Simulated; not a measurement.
# O2S2La2Cu2, LDA +U with spin-orbit coupling: a self-consistent calculation at fixed positions

Program: an electronic-structure code (development build), plane waves with its own PAW datasets. The cell is strained, with displaced atoms. It was generated, and needn't be a real material.

## Input

Lengths are in Å, energies in eV and positions fractional. Keys for the starting density, mixing and convergence are left out.

```yaml
crystal:
  lattice:
    - [4.008303, 0.004655, -0.033718]
    - [0.004655, 4.125058, 0.033623]
    - [-0.071864, 0.071663, 8.507353]
  atoms:
    - { symbol: O, position: [0.252261, 0.74557, 0.004012] }
    - { symbol: O, position: [0.783111, 0.27992, 0.99161] }
    - { symbol: S, position: [0.241835, 0.292615, 0.69098] }
    - { symbol: S, position: [0.704086, 0.739588, 0.351886] }
    - { symbol: La, position: [0.237589, 0.236234, 0.140877] }
    - { symbol: La, position: [0.736502, 0.780268, 0.86033] }
    - { symbol: Cu, position: [0.285901, 0.703245, 0.487815], spin: 1, spin_axis: [-0.00845, 0.00842, 0.99993] }
    - { symbol: Cu, position: [0.714082, 0.27641, 0.505145], spin: 1, spin_axis: [-0.00845, 0.00842, 0.99993] }
kpoints:
  mp_grid: { grid: [5, 5, 2], shift: [0.5, 0.5, 0.5] }
magnetization:
  noncollinear: true
  spin_orbit: true
scf:
  occupations: { method: methfessel_paxton, width: 0.0699 }
hamiltonian:
  pseudopotentials: { kind: paw_fr }
  xc: lda
  hubbard:
    projectors: all-electron-ortho-atomic
    sites: [{ species: Cu, l: d, u: 3.61, j: 0.95 }]
basis:
  ecutwfc: 420
```

## Result

- Free energy: -28134.6443 eV per cell, -3516.8305 eV per atom (its zero depends on the PAW datasets)
- Energy extrapolated to zero smearing: -28134.6443 eV per cell
- Valence electrons: 84
- k-points at the start of the run: 50
- Spin: spinor wavefunctions, with every site's spin moment under 0.01 μB

Electrons near each atom are the smooth valence density's integral over a sphere (radii in Å: O 0.95, S 1.32, La 1.40, Cu 1.40). The spheres may overlap, only waves up to 11 Å⁻¹ are summed, and the values aren't ionic charges.

| Atom | Electrons |
|---|---|
| O 1 | 5.69 |
| O 2 | 5.71 |
| S 3 | 5.30 |
| S 4 | 5.52 |
| La 5 | 8.30 |
| La 6 | 8.31 |
| Cu 7 | 18.78 |
| Cu 8 | 18.54 |

Eigenvalues of the Hubbard occupation matrices (spin and orbital together):

- Cu 7 3d: 0.96 0.96 0.98 0.98 0.99 0.99 0.99 0.99 0.99 0.99
- Cu 8 3d: 0.98 0.98 0.98 0.98 0.99 0.99 0.99 0.99 0.99 0.99

Long-wave Fourier components of the smooth valence density, as the integral over the cell of the density times exp(-iG·r), in electrons:

| h k l | d, Å | Re | Im |
|---|---|---|---|
| 0 0 1 | 8.506 | -18.0 | 0.06 |
| 0 0 2 | 4.253 | 36.8 | 2.91 |
| 0 1 0 | 4.125 | -8.19 | -0.36 |
| 1 0 0 | 4.008 | -7.22 | -0.30 |
| 0 1 1 | 3.736 | 7.32 | -0.31 |
| 0 1 -1 | 3.687 | 7.72 | -0.21 |
| 1 0 -1 | 3.649 | 12.9 | -1.37 |
| 1 0 1 | 3.602 | 4.17 | -0.31 |
| 0 1 2 | 2.986 | -21.5 | 0.81 |
| 1 0 -2 | 2.942 | 3.86 | 2.85 |
| 0 1 -2 | 2.937 | 6.85 | 0.53 |
| 1 0 2 | 2.893 | -14.4 | -0.32 |
| 1 1 0 | 2.878 | 25.0 | -0.39 |
| 1 -1 0 | 2.871 | -22.4 | 4.21 |

This state isn't known to be the ground state.
